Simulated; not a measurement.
# Pd2Ge2Lu, a composed functional: a self-consistent calculation at fixed positions

Program: an electronic-structure code (development build), plane waves with its own PAW datasets. The cell is a known structure type with other elements put in, then strained and with its atoms displaced. It was generated, and needn't be a real material.

## Input

Lengths are in Å, energies in eV and positions fractional. Keys for the starting density, mixing and convergence are left out.

```yaml
crystal:
  lattice:
    - [0.003747, 4.213595, -0.049291]
    - [4.057604, 0.003747, 0.013044]
    - [2.014964, 2.16804, -5.058159]
  atoms:
    - { symbol: Pd, position: [0.752582, 0.27499, 0.493921] }
    - { symbol: Pd, position: [0.24914, 0.70635, 0.53587] }
    - { symbol: Ge, position: [0.429789, 0.316989, 0.231438] }
    - { symbol: Ge, position: [0.623405, 0.57569, 0.744546] }
    - { symbol: Lu, position: [0.951988, 0.953541, 0.034779] }
kpoints:
  mp_grid: { grid: [3, 3, 2], shift: [0, 0, 0] }
magnetization:
  spin_polarized: false
scf:
  occupations: { method: fermi_dirac, width: 0.0717 }
hamiltonian:
  pseudopotentials: { kind: paw }
  xc:
    exchange: pbe
    correlation: pbe
    exx: { coeff: 0.415, omega: 0.335 }
basis:
  ecutwfc: 420
```

## Result

The hybrid ran on the mesh above. Its free energy and density were then corrected to a 5×5×4 mesh, by adding the change that a PBE run showed between the two meshes.

- Free energy: -37282.2676 eV per cell, -7456.4535 eV per atom (its zero depends on the PAW datasets)
- Valence electrons: 89
- k-points at the start of the run: 10
- Spin: not polarised

Electrons near each atom are the smooth valence density's integral over a sphere (radii in Å: Pd 1.40, Ge 1.40, Lu 1.40). The spheres may overlap, only waves up to 11 Å⁻¹ are summed, and the values aren't ionic charges.

| Atom | Electrons |
|---|---|
| Pd 1 | 17.83 |
| Pd 2 | 17.72 |
| Ge 3 | 13.33 |
| Ge 4 | 13.68 |
| Lu 5 | 22.76 |

Long-wave Fourier components of the smooth valence density, as its integral over the cell times exp(-iG·r), in electrons:

| h k l | d, Å | Re | Im |
|---|---|---|---|
| 0 0 1 | 5.039 | -8.44 | -1.72 |
| 1 0 1 | 3.920 | 9.53 | 2.56 |
| 1 0 0 | 3.855 | 1.06 | 8.78 |
| 0 1 0 | 3.772 | -1.54 | 0.25 |
| 0 1 1 | 3.756 | 6.44 | -5.23 |
| 1 1 1 | 2.925 | 11.2 | 11.8 |
| 1 -1 0 | 2.920 | 10.7 | -7.45 |
| 1 0 2 | 2.657 | 24.4 | -1.33 |
| 1 0 -1 | 2.597 | 19.8 | 5.22 |
| 0 1 -1 | 2.596 | 32.4 | 11.9 |
| 0 1 2 | 2.579 | 26.0 | 2.78 |
| 1 -1 1 | 2.549 | 31.3 | -4.95 |
| 1 1 2 | 2.543 | 34.0 | -0.71 |
| 0 0 2 | 2.519 | 15.6 | -12.7 |

This state isn't known to be the ground state.
